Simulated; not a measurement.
# PdO2Ag2, r2SCAN with spin-orbit coupling: a self-consistent calculation at fixed positions

Program: an electronic-structure code (development build), plane waves with its own PAW datasets. The cell is strained, with displaced atoms. It was generated, and needn't be a real material.

## Input

Lengths are in Å, energies in eV and positions fractional. Keys for the starting density, mixing and convergence are left out.

```yaml
crystal:
  lattice:
    - [-0.082615, 2.820291, -0.034752]
    - [4.5127, -0.125109, 0.083632]
    - [2.124184, 1.404765, -4.97215]
  atoms:
    - { symbol: Pd, position: [0.107621, 0.990675, 0.982213], spin: 1, spin_axis: [0.38024, 0.25146, -0.89005] }
    - { symbol: O, position: [0.438567, 0.912248, 0.205351] }
    - { symbol: O, position: [0.599543, 0.183148, 0.758954] }
    - { symbol: Ag, position: [0.379065, 0.410875, 0.23054] }
    - { symbol: Ag, position: [0.759134, 0.664749, 0.654272] }
kpoints:
  mp_grid: { grid: [7, 4, 4], shift: [0.0, 0.5, 0.5] }
magnetization:
  noncollinear: true
  spin_orbit: true
scf:
  occupations: { method: fermi_dirac }
hamiltonian:
  pseudopotentials: { kind: paw_fr }
  xc: r2scan
basis:
  ecutwfc: 500
```

## Result

- Free energy: -23299.1381 eV per cell, -4659.8276 eV per atom (its zero depends on the PAW datasets)
- Energy extrapolated to zero smearing: -23299.1240 eV per cell
- Valence electrons: 68
- k-points at the start of the run: 112
- Spin: spinor wavefunctions, with every site's spin moment under 0.01 μB

Electrons near each atom are the smooth valence density's integral over a sphere (radii in Å: Pd 1.40, O 0.95, Ag 1.40). The spheres may overlap, only waves up to 11 Å⁻¹ are summed, and the values aren't ionic charges.

| Atom | Electrons |
|---|---|
| Pd 1 | 19.63 |
| O 2 | 5.97 |
| O 3 | 6.12 |
| Ag 4 | 18.10 |
| Ag 5 | 18.13 |

Long-wave Fourier components of the smooth valence density, as its integral over the cell times exp(-iG·r), in electrons:

| h k l | d, Å | Re | Im |
|---|---|---|---|
| 0 0 1 | 4.993 | 9.61 | -0.81 |
| 0 1 0 | 4.162 | -0.11 | 3.84 |
| 0 1 1 | 4.053 | 6.40 | -1.21 |
| 1 0 1 | 2.727 | -15.2 | -4.31 |
| 0 1 -1 | 2.724 | 22.5 | -9.82 |
| 1 0 0 | 2.695 | -6.66 | -2.15 |
| 0 1 2 | 2.633 | 25.9 | 13.2 |
| 0 0 2 | 2.497 | -12.0 | -12.3 |
| 1 -1 0 | 2.451 | 19.3 | -11.6 |
| 1 1 1 | 2.330 | 20.1 | -8.29 |
| 0 2 1 | 2.252 | 33.3 | -3.38 |
| 1 -1 1 | 2.235 | 11.2 | -4.19 |
| 1 0 2 | 2.174 | 25.6 | 0.83 |
| 1 -1 -1 | 2.167 | -7.16 | -0.56 |

This state isn't known to be the ground state.
